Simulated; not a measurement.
# Gd2B4Ru6, a composed functional: a self-consistent calculation at fixed positions

Program: an electronic-structure code (development build), plane waves with its own PAW datasets. The cell is strained, with displaced atoms. It was generated, and needn't be a real material.

## Input

Lengths are in Å, energies in eV and positions fractional. Keys for the starting density, mixing and convergence are left out.

```yaml
crystal:
  lattice:
    - [5.40646, 0.027212, 0.056579]
    - [-2.679663, 4.668016, -0.02514]
    - [0.062296, 0.004004, 6.264682]
  atoms:
    - { symbol: Gd, position: [0.008073, 0.004479, 0.015656] }
    - { symbol: Gd, position: [0.014081, 0.039667, 0.493706] }
    - { symbol: B, position: [0.364384, 0.659758, 0.994798] }
    - { symbol: B, position: [0.282363, 0.574474, 0.485319] }
    - { symbol: B, position: [0.657618, 0.298729, 0.971965] }
    - { symbol: B, position: [0.635222, 0.318357, 0.48364] }
    - { symbol: Ru, position: [0.533424, 0.044161, 0.26206] }
    - { symbol: Ru, position: [0.557392, 0.994499, 0.773607] }
    - { symbol: Ru, position: [0.467465, 0.516921, 0.242817] }
    - { symbol: Ru, position: [0.517981, 0.477384, 0.738596] }
    - { symbol: Ru, position: [0.979992, 0.501045, 0.196756] }
    - { symbol: Ru, position: [0.01317, 0.508263, 0.756793] }
kpoints:
  mp_grid: { grid: [4, 4, 3], shift: [0.5, 0.5, 0.5] }
magnetization:
  spin_polarized: false
scf:
  occupations: { method: fermi_dirac, width: 0.0201 }
  lower_state_search: standard
hamiltonian:
  pseudopotentials: { kind: paw }
  xc: { exchange: r2scan, correlation: pbe }
basis:
  ecutwfc: 500
```

## Result

- Free energy: -54643.1705 eV per cell, -4553.5975 eV per atom (its zero depends on the PAW datasets)
- Energy extrapolated to zero smearing: -54643.1619 eV per cell
- Valence electrons: 144
- k-points at the start of the run: 24
- Spin: not polarised

Electrons near each atom are the smooth valence density's integral over a sphere (radii in Å: Gd 1.40, B 1.15, Ru 1.40). The spheres may overlap, only waves up to 11 Å⁻¹ are summed, and the values aren't ionic charges.

| Atom | Electrons |
|---|---|
| Gd 1 | 16.01 |
| Gd 2 | 16.01 |
| B 3 | 3.35 |
| B 4 | 3.19 |
| B 5 | 3.56 |
| B 6 | 3.29 |
| Ru 7 | 15.64 |
| Ru 8 | 15.65 |
| Ru 9 | 15.82 |
| Ru 10 | 15.64 |
| Ru 11 | 15.58 |
| Ru 12 | 15.52 |

Long-wave Fourier components of the smooth valence density, as its integral over the cell times exp(-iG·r), in electrons:

| h k l | d, Å | Re | Im |
|---|---|---|---|
| 0 0 1 | 6.264 | 5.82 | -1.45 |
| 1 0 0 | 4.702 | -1.00 | 4.35 |
| 0 1 0 | 4.681 | -3.13 | -7.96 |
| 1 -1 0 | 4.661 | -1.26 | 5.94 |
| 1 0 1 | 3.794 | -0.16 | 1.04 |
| 1 -1 1 | 3.770 | -5.90 | -2.84 |
| 0 1 1 | 3.752 | -3.11 | 2.14 |
| 0 1 -1 | 3.748 | -0.69 | 5.71 |
| 1 0 -1 | 3.728 | 6.44 | 2.36 |
| 1 -1 -1 | 3.709 | -5.31 | 0.04 |
| 0 0 2 | 3.132 | -30.0 | -3.27 |
| 1 1 0 | 2.715 | 6.47 | 5.77 |
| 2 -1 0 | 2.703 | 5.52 | -9.80 |
| 1 -2 0 | 2.691 | 7.31 | 3.94 |

This state isn't known to be the ground state.
